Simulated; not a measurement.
# As2Er2Be2, PBE: a self-consistent calculation at fixed positions

Program: an electronic-structure code (development build), plane waves with its own PAW datasets. The cell is a known structure type with other elements put in, at an estimated volume. It was generated, and needn't be a real material.

## Input

Lengths are in Å, energies in eV and positions fractional. Keys for the starting density, mixing and convergence are left out.

```yaml
crystal:
  lattice:
    - [4.19139842, 0.0, 0.0]
    - [0.0, 4.19139842, 0.0]
    - [0.0, 0.0, 6.95286842]
  atoms:
    - { symbol: As, position: [0.0, 0.5, 0.7783] }
    - { symbol: As, position: [0.5, 0.0, 0.2217] }
    - { symbol: Er, position: [0.0, 0.5, 0.353], spin: 3.0 }
    - { symbol: Er, position: [0.5, 0.0, 0.647], spin: 3.0 }
    - { symbol: Be, position: [0.0, 0.0, 0.0] }
    - { symbol: Be, position: [0.5, 0.5, 0.0] }
kpoints:
  mp_grid: { grid: [4, 4, 3], shift: [0.0, 0.0, 0.0] }
magnetization:
  spin_polarized: true
scf:
  occupations: { method: fermi_dirac }
hamiltonian:
  pseudopotentials: { kind: paw }
  xc: pbe
basis:
  ecutwfc: 420
```

## Result

- Free energy: -34074.5685 eV per cell, -5679.0947 eV per atom (its zero depends on the PAW datasets)
- Energy extrapolated to zero smearing: -34074.3813 eV per cell
- Valence electrons: 78
- k-points at the start of the run: 26 (the crystal's symmetry wasn't imposed)
- Spin: collinear
- Total spin moment of the cell: about 5.2 μB

Electrons near each atom are the smooth valence density's integral over a sphere (radii in Å: As 1.40, Er 1.40, Be 1.31). The spheres may overlap, only waves up to 11 Å⁻¹ are summed, and the values aren't ionic charges. The spin moments are the program's own, from other spheres that don't overlap.

| Atom | Electrons | Spin moment, μB |
|---|---|---|
| As 1 | 14.09 | -0.01 |
| As 2 | 14.09 | -0.01 |
| Er 3 | 19.93 | 2.50 |
| Er 4 | 19.93 | 2.50 |
| Be 5 | 1.52 | 0.01 |
| Be 6 | 1.52 | 0.00 |

Long-wave Fourier components of the smooth valence density, as its integral over the cell times exp(-iG·r), in electrons:

| h k l | d, Å | Re | Im |
|---|---|---|---|
| 0 0 1 | 6.953 | -16.1 | 0.00 |
| 0 1 1 | 3.590 | 0.01 | 3.59 |
| 0 1 -1 | 3.590 | 0.00 | -3.60 |
| 1 0 1 | 3.590 | 0.00 | -3.60 |
| 1 0 -1 | 3.590 | 0.01 | 3.59 |
| 0 0 2 | 3.476 | -27.7 | 0.00 |
| 1 1 0 | 2.964 | -47.7 | 0.00 |
| 1 -1 0 | 2.964 | -47.7 | 0.00 |
| 1 1 1 | 2.726 | 13.7 | 0.00 |
| 1 1 -1 | 2.726 | 13.7 | 0.00 |
| 1 -1 1 | 2.726 | 13.7 | 0.00 |
| 1 -1 -1 | 2.726 | 13.7 | 0.00 |
| 0 1 2 | 2.676 | -0.01 | -32.2 |
| 0 1 -2 | 2.676 | 0.00 | 32.2 |

This state isn't known to be the ground state. An open f shell has many self-consistent states, and a run often ends in a higher one.
